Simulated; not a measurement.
# RbLuC2, a composed functional: a self-consistent calculation at fixed positions

Program: an electronic-structure code (development build), plane waves with its own PAW datasets. The cell is a known structure type with other elements put in, at an estimated volume. It was generated, and needn't be a real material.

## Input

Lengths are in Å, energies in eV and positions fractional. Keys for the starting density, mixing and convergence are left out.

```yaml
crystal:
  lattice:
    - [3.429665, 0.0, 0.0]
    - [-1.714832, 2.97018, 0.0]
    - [0.0, -1.980117, 6.439024]
  atoms:
    - { symbol: Rb, position: [0.0, 0.0, 0.0] }
    - { symbol: Lu, position: [0.5, 0.0, 0.5] }
    - { symbol: C, position: [0.223, 0.446, 0.669] }
    - { symbol: C, position: [0.777, 0.554, 0.331] }
kpoints:
  mp_grid: { grid: [6, 6, 3], shift: [0.0, 0.5, 0.0] }
magnetization:
  spin_polarized: false
scf:
  occupations: { method: fermi_dirac }
  lower_state_search: "off"
hamiltonian:
  pseudopotentials: { kind: paw }
  xc: { exchange: rpw86, correlation: lyp }
basis:
  ecutwfc: 420
```

## Result

- Free energy: -18599.3627 eV per cell, -4649.8407 eV per atom (its zero depends on the PAW datasets)
- Energy extrapolated to zero smearing: -18599.3253 eV per cell
- Valence electrons: 42
- k-points at the start of the run: 33
- Spin: not polarised

Electrons near each atom are the smooth valence density's integral over a sphere (radii in Å: Rb 1.40, Lu 1.40, C 1.06). The spheres may overlap, only waves up to 11 Å⁻¹ are summed, and the values aren't ionic charges.

| Atom | Electrons |
|---|---|
| Rb 1 | 7.59 |
| Lu 2 | 23.50 |
| C 3 | 3.63 |
| C 4 | 3.63 |

Long-wave Fourier components of the smooth valence density, as its integral over the cell times exp(-iG·r), in electrons:

| h k l | d, Å | Re | Im |
|---|---|---|---|
| 0 0 1 | 6.439 | -18.9 | 0.00 |
| 0 0 2 | 3.220 | 19.6 | 0.00 |
| 0 1 -1 | 2.936 | -12.1 | 0.00 |
| 1 0 0 | 2.936 | -12.1 | 0.00 |
| 1 -1 0 | 2.936 | -12.1 | 0.00 |
| 0 1 0 | 2.839 | 16.2 | 0.00 |
| 1 -1 1 | 2.839 | 16.2 | 0.00 |
| 1 0 -1 | 2.839 | 16.2 | 0.00 |
| 0 1 -2 | 2.530 | 21.7 | 0.00 |
| 1 0 1 | 2.530 | 21.7 | 0.00 |
| 1 -1 -1 | 2.530 | 21.7 | 0.00 |
| 0 1 1 | 2.355 | -9.20 | 0.00 |
| 1 -1 2 | 2.355 | -9.20 | 0.00 |
| 1 0 -2 | 2.355 | -9.20 | 0.00 |

This state isn't known to be the ground state.
